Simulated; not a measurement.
# H4K2N2, PBE: a self-consistent calculation at fixed positions

Program: an electronic-structure code (development build), plane waves with its own PAW datasets. The cell matches entry 1537494 of the Crystallography Open Database, at 1.016 times its volume per atom.

## Input

Lengths are in Å, energies in eV and positions fractional. Keys for the starting density, mixing and convergence are left out.

```yaml
crystal:
  lattice:
    - [4.61089, 0.0, 0.0]
    - [0.0, 3.925189, 0.0]
    - [-0.632283, 0.0, 6.224742]
  atoms:
    - { symbol: H, position: [0.29, 0.04, 0.88] }
    - { symbol: H, position: [0.71, 0.54, 0.12] }
    - { symbol: H, position: [0.71, 0.96, 0.12] }
    - { symbol: H, position: [0.29, 0.46, 0.88] }
    - { symbol: K, position: [0.228, 0.25, 0.295] }
    - { symbol: K, position: [0.772, 0.75, 0.705] }
    - { symbol: "N", position: [0.289, 0.25, 0.778] }
    - { symbol: "N", position: [0.711, 0.75, 0.222] }
kpoints:
  mp_grid: { grid: [4, 5, 3], shift: [0.0, 0.0, 0.0] }
magnetization:
  spin_polarized: false
scf:
  occupations: { method: fermi_dirac }
  lower_state_search: "off"
hamiltonian:
  pseudopotentials: { kind: paw }
  xc: pbe
basis:
  ecutwfc: 420
```

## Result

- Free energy: -3909.6917 eV per cell, -488.7115 eV per atom (its zero depends on the PAW datasets)
- Energy extrapolated to zero smearing: -3909.6917 eV per cell
- Valence electrons: 32
- k-points at the start of the run: 21
- Spin: not polarised

Electrons near each atom are the smooth valence density's integral over a sphere (radii in Å: H 0.66, K 1.40, N 1.02). The spheres may overlap, only waves up to 11 Å⁻¹ are summed, and the values aren't ionic charges.

| Atom | Electrons |
|---|---|
| H 1 | 0.94 |
| H 2 | 0.94 |
| H 3 | 0.94 |
| H 4 | 0.94 |
| K 5 | 7.83 |
| K 6 | 7.83 |
| N 7 | 5.13 |
| N 8 | 5.13 |

Long-wave Fourier components of the smooth valence density, as its integral over the cell times exp(-iG·r), in electrons:

| h k l | d, Å | Re | Im |
|---|---|---|---|
| 0 0 1 | 6.225 | -0.10 | 0.00 |
| 1 0 0 | 4.587 | -1.06 | 0.00 |
| 1 0 -1 | 3.885 | 0.55 | 0.00 |
| 1 0 1 | 3.527 | -2.98 | 0.00 |
| 0 1 1 | 3.320 | -2.34 | 0.00 |
| 0 1 -1 | 3.320 | 2.34 | 0.00 |
| 0 0 2 | 3.112 | -15.7 | 0.00 |
| 1 1 0 | 2.982 | -17.5 | 0.00 |
| 1 -1 0 | 2.982 | 17.5 | 0.00 |
| 1 1 -1 | 2.761 | 4.04 | 0.00 |
| 1 -1 -1 | 2.761 | -4.04 | 0.00 |
| 1 0 -2 | 2.706 | -8.56 | 0.00 |
| 1 1 1 | 2.623 | -1.66 | 0.00 |
| 1 -1 1 | 2.623 | 1.66 | 0.00 |

This state isn't known to be the ground state.
